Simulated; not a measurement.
# Sr12O11N, PBE: a self-consistent calculation at fixed positions

Program: an electronic-structure code (development build), plane waves with its own PAW datasets. The cell is a crystal's, with a point defect. It was generated, and needn't be a real material.

## Input

Lengths are in Å, energies in eV and positions fractional. Keys for the starting density, mixing and convergence are left out.

```yaml
crystal:
  lattice:
    - [0.0, 5.12537533, 5.12537533]
    - [5.12537533, 0.0, 5.12537533]
    - [7.68806299, 7.68806299, 0.0]
  atoms:
    - { symbol: Sr, position: [0.0, 0.0, 0.0] }
    - { symbol: Sr, position: [0.0, 0.0, 0.333333333] }
    - { symbol: Sr, position: [0.997116131, 0.997116131, 0.668589246] }
    - { symbol: Sr, position: [0.997116131, 0.502883869, 0.998077421] }
    - { symbol: Sr, position: [0.0, 0.5, 0.333333333] }
    - { symbol: Sr, position: [0.997116131, 0.502883869, 0.668589246] }
    - { symbol: Sr, position: [0.502883869, 0.997116131, 0.998077421] }
    - { symbol: Sr, position: [0.5, 0.0, 0.333333333] }
    - { symbol: Sr, position: [0.502883869, 0.997116131, 0.668589246] }
    - { symbol: Sr, position: [0.502883869, 0.502883869, 0.998077421] }
    - { symbol: Sr, position: [0.5, 0.5, 0.333333333] }
    - { symbol: Sr, position: [0.5, 0.5, 0.666666667] }
    - { symbol: O, position: [0.25, 0.25, 0.166666667] }
    - { symbol: O, position: [0.25, 0.25, 0.5] }
    - { symbol: O, position: [0.25, 0.25, 0.833333333] }
    - { symbol: O, position: [0.25, 0.75, 0.166666667] }
    - { symbol: O, position: [0.25, 0.75, 0.5] }
    - { symbol: O, position: [0.25, 0.75, 0.833333333] }
    - { symbol: O, position: [0.75, 0.25, 0.166666667] }
    - { symbol: O, position: [0.75, 0.25, 0.5] }
    - { symbol: O, position: [0.75, 0.25, 0.833333333] }
    - { symbol: O, position: [0.75, 0.75, 0.166666667] }
    - { symbol: O, position: [0.75, 0.75, 0.5] }
    - { symbol: "N", position: [0.75, 0.75, 0.833333333], spin: 1.0 }
kpoints:
  mp_grid: { grid: [3, 3, 2], shift: [0.5, 0.5, 0.0] }
magnetization:
  spin_polarized: true
scf:
  occupations: { method: fermi_dirac }
hamiltonian:
  pseudopotentials: { kind: paw }
  xc: pbe
basis:
  ecutwfc: 420
```

## Result

- Free energy: -49188.6140 eV per cell, -2049.5256 eV per atom (its zero depends on the PAW datasets)
- Energy extrapolated to zero smearing: -49188.5191 eV per cell
- Valence electrons: 191
- k-points at the start of the run: 8
- Spin: collinear
- Total spin moment of the cell: about 1.0 μB

Electrons near each atom are the smooth valence density's integral over a sphere (radii in Å: Sr 1.40, O 0.95, N 1.02). The spheres may overlap, only waves up to 11 Å⁻¹ are summed, and the values aren't ionic charges. The spin moments are the program's own, from other spheres that don't overlap.

| Atom | Electrons | Spin moment, μB |
|---|---|---|
| Sr 1 | 8.16 | 0.00 |
| Sr 2 | 8.16 | 0.00 |
| Sr 3 | 8.18 | 0.01 |
| Sr 4 | 8.18 | 0.01 |
| Sr 5 | 8.16 | 0.00 |
| Sr 6 | 8.18 | 0.01 |
| Sr 7 | 8.18 | 0.01 |
| Sr 8 | 8.16 | 0.00 |
| Sr 9 | 8.18 | 0.01 |
| Sr 10 | 8.18 | 0.01 |
| Sr 11 | 8.16 | 0.00 |
| Sr 12 | 8.16 | 0.00 |
| O 13 | 5.62 | 0.06 |
| O 14 | 5.62 | 0.06 |
| O 15 | 5.64 | 0.01 |
| O 16 | 5.64 | 0.00 |
| O 17 | 5.64 | 0.00 |
| O 18 | 5.64 | 0.01 |
| O 19 | 5.64 | 0.00 |
| O 20 | 5.64 | 0.00 |
| O 21 | 5.64 | 0.01 |
| O 22 | 5.64 | 0.01 |
| O 23 | 5.64 | 0.01 |
| N 24 | 4.70 | 0.66 |

Long-wave Fourier components of the smooth valence density, as its integral over the cell times exp(-iG·r), in electrons:

| h k l | d, Å | Re | Im |
|---|---|---|---|
| 0 0 1 | 8.877 | -0.23 | -0.39 |
| 1 1 1 | 6.277 | 0.18 | 0.31 |
| 1 0 0 | 5.918 | 0.00 | -0.18 |
| 0 1 0 | 5.918 | 0.00 | -0.18 |
| 0 1 1 | 5.918 | 0.61 | -0.35 |
| 1 0 1 | 5.918 | 0.61 | -0.35 |
| 1 1 0 | 5.125 | 1.07 | 0.00 |
| 1 1 2 | 5.125 | -0.14 | 0.25 |
| 0 0 2 | 4.439 | 0.12 | -0.21 |
| 0 1 -1 | 4.306 | -0.56 | -0.33 |
| 1 0 -1 | 4.306 | -0.56 | -0.33 |
| 0 1 2 | 4.306 | 1.10 | 0.63 |
| 1 0 2 | 4.306 | 1.10 | 0.63 |
| 1 -1 0 | 3.624 | -1.10 | 0.00 |

This state isn't known to be the ground state.
